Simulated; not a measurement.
# I4Co4B4, a composed functional: a self-consistent calculation at fixed positions

Program: an electronic-structure code (development build), plane waves with its own PAW datasets. The cell is a known structure type with other elements put in, then strained and with its atoms displaced. It was generated, and needn't be a real material.

## Input

Lengths are in Å, energies in eV and positions fractional. Keys for the starting density, mixing and convergence are left out.

```yaml
crystal:
  lattice:
    - [7.087906, -0.006877, 0.008609]
    - [-0.003922, 4.035495, 0.001116]
    - [0.00999, 0.002271, 8.191163]
  atoms:
    - { symbol: I, position: [0.001161, 0.307266, 0.163659] }
    - { symbol: I, position: [0.485813, 0.765381, 0.692385] }
    - { symbol: I, position: [0.499096, 0.25847, 0.314909] }
    - { symbol: I, position: [0.990236, 0.71537, 0.88308] }
    - { symbol: Co, position: [0.098125, 0.237886, 0.540004] }
    - { symbol: Co, position: [0.360354, 0.671235, 0.039096] }
    - { symbol: Co, position: [0.611159, 0.25981, 0.94477] }
    - { symbol: Co, position: [0.873442, 0.77789, 0.392845] }
    - { symbol: B, position: [0.768376, 0.272551, 0.608995] }
    - { symbol: B, position: [0.752659, 0.785038, 0.127466] }
    - { symbol: B, position: [0.250318, 0.199971, 0.906054] }
    - { symbol: B, position: [0.261156, 0.751047, 0.378898] }
kpoints:
  mp_grid: { grid: [3, 5, 3], shift: [0.0, 0.0, 0.0] }
magnetization:
  spin_polarized: false
scf:
  occupations: { method: fermi_dirac }
  lower_state_search: "off"
hamiltonian:
  pseudopotentials: { kind: paw }
  xc: { exchange: { pbe: 0.67, rpbe: 0.33 }, correlation: lyp }
basis:
  ecutwfc: 420
```

## Result

- Free energy: -51163.3366 eV per cell, -4263.6114 eV per atom (its zero depends on the PAW datasets)
- Energy extrapolated to zero smearing: -51163.0003 eV per cell
- Valence electrons: 148
- k-points at the start of the run: 23
- Spin: not polarised

Electrons near each atom are the smooth valence density's integral over a sphere (radii in Å: I 1.40, Co 1.39, B 1.15). The spheres may overlap, only waves up to 11 Å⁻¹ are summed, and the values aren't ionic charges.

| Atom | Electrons |
|---|---|
| I 1 | 15.10 |
| I 2 | 15.01 |
| I 3 | 14.98 |
| I 4 | 15.07 |
| Co 5 | 16.04 |
| Co 6 | 16.25 |
| Co 7 | 16.12 |
| Co 8 | 16.15 |
| B 9 | 2.12 |
| B 10 | 2.29 |
| B 11 | 2.25 |
| B 12 | 2.17 |

Long-wave Fourier components of the smooth valence density, as its integral over the cell times exp(-iG·r), in electrons:

| h k l | d, Å | Re | Im |
|---|---|---|---|
| 0 0 1 | 8.191 | 10.6 | -7.71 |
| 1 0 0 | 7.088 | 1.93 | -0.46 |
| 1 0 1 | 5.366 | -9.74 | -9.29 |
| 1 0 -1 | 5.353 | -16.0 | 6.26 |
| 0 0 2 | 4.096 | 17.9 | 11.6 |
| 0 1 0 | 4.035 | -9.81 | -1.27 |
| 0 1 1 | 3.621 | -28.0 | 8.02 |
| 0 1 -1 | 3.619 | 1.47 | 1.32 |
| 1 0 2 | 3.550 | -10.3 | -5.19 |
| 2 0 0 | 3.544 | 43.2 | 4.83 |
| 1 0 -2 | 3.542 | 27.1 | -8.34 |
| 1 -1 0 | 3.510 | -0.44 | 3.62 |
| 1 1 0 | 3.504 | 1.10 | 6.23 |
| 2 0 1 | 3.256 | 17.0 | 2.88 |

This state isn't known to be the ground state.
